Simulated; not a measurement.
# WI2H, HSE06: a self-consistent calculation at fixed positions

Program: an electronic-structure code (development build), plane waves with its own PAW datasets. The system is an isolated atom, molecule or cluster in a periodic box.

## Input

Lengths are in Å, energies in eV and positions fractional. Keys for the starting density, mixing and convergence are left out.

```yaml
crystal:
  lattice:
    - [16.602519, 0.0, 0.0]
    - [0.0, 16.602519, 0.0]
    - [0.0, 0.0, 16.602519]
  atoms:
    - { symbol: W, position: [0.5, 0.5, 0.5] }
    - { symbol: I, position: [0.667025219, 0.5, 0.5] }
    - { symbol: I, position: [0.416487391, 0.644648082, 0.5] }
    - { symbol: H, position: [0.444349033, 0.403609698, 0.5] }
kpoints:
  mp_grid: { grid: [1, 1, 1], shift: [0, 0, 0] }
magnetization:
  spin_polarized: false
scf:
  occupations: { method: fermi_dirac }
hamiltonian:
  pseudopotentials: { kind: paw }
  xc: hse06
basis:
  ecutwfc: 420
```

## Result

- Free energy: -25431.0317 eV per cell, -6357.7579 eV per atom (its zero depends on the PAW datasets)
- Valence electrons: 49
- k-points at the start of the run: 1
- Spin: not polarised

Electrons near each atom are the smooth valence density's integral over a sphere (radii in Å: W 1.40, I 1.40, H 0.66). The spheres may overlap, only waves up to 11 Å⁻¹ are summed, and the values aren't ionic charges.

| Atom | Electrons |
|---|---|
| W 1 | 11.89 |
| I 2 | 15.05 |
| I 3 | 15.05 |
| H 4 | 0.64 |

Long-wave Fourier components of the smooth valence density, as its integral over the cell times exp(-iG·r), in electrons:

| h k l | d, Å | Re | Im |
|---|---|---|---|
| 0 0 1 | 16.602 | -47.9 | 0.00 |
| 0 1 0 | 16.602 | -41.3 | 12.6 |
| 1 0 0 | 16.602 | -37.3 | 5.77 |
| 0 1 1 | 11.740 | 40.4 | -12.3 |
| 0 1 -1 | 11.740 | 40.4 | -12.3 |
| 1 0 1 | 11.740 | 36.4 | -5.65 |
| 1 0 -1 | 11.740 | 36.4 | -5.65 |
| 1 1 0 | 11.740 | 37.1 | -19.5 |
| 1 -1 0 | 11.740 | 24.6 | 1.79 |
| 1 1 1 | 9.585 | -36.3 | 19.1 |
| 1 1 -1 | 9.585 | -36.3 | 19.1 |
| 1 -1 1 | 9.585 | -24.0 | -1.75 |
| 1 -1 -1 | 9.585 | -24.0 | -1.75 |
| 0 0 2 | 8.301 | 44.8 | 0.00 |

This state isn't known to be the ground state.
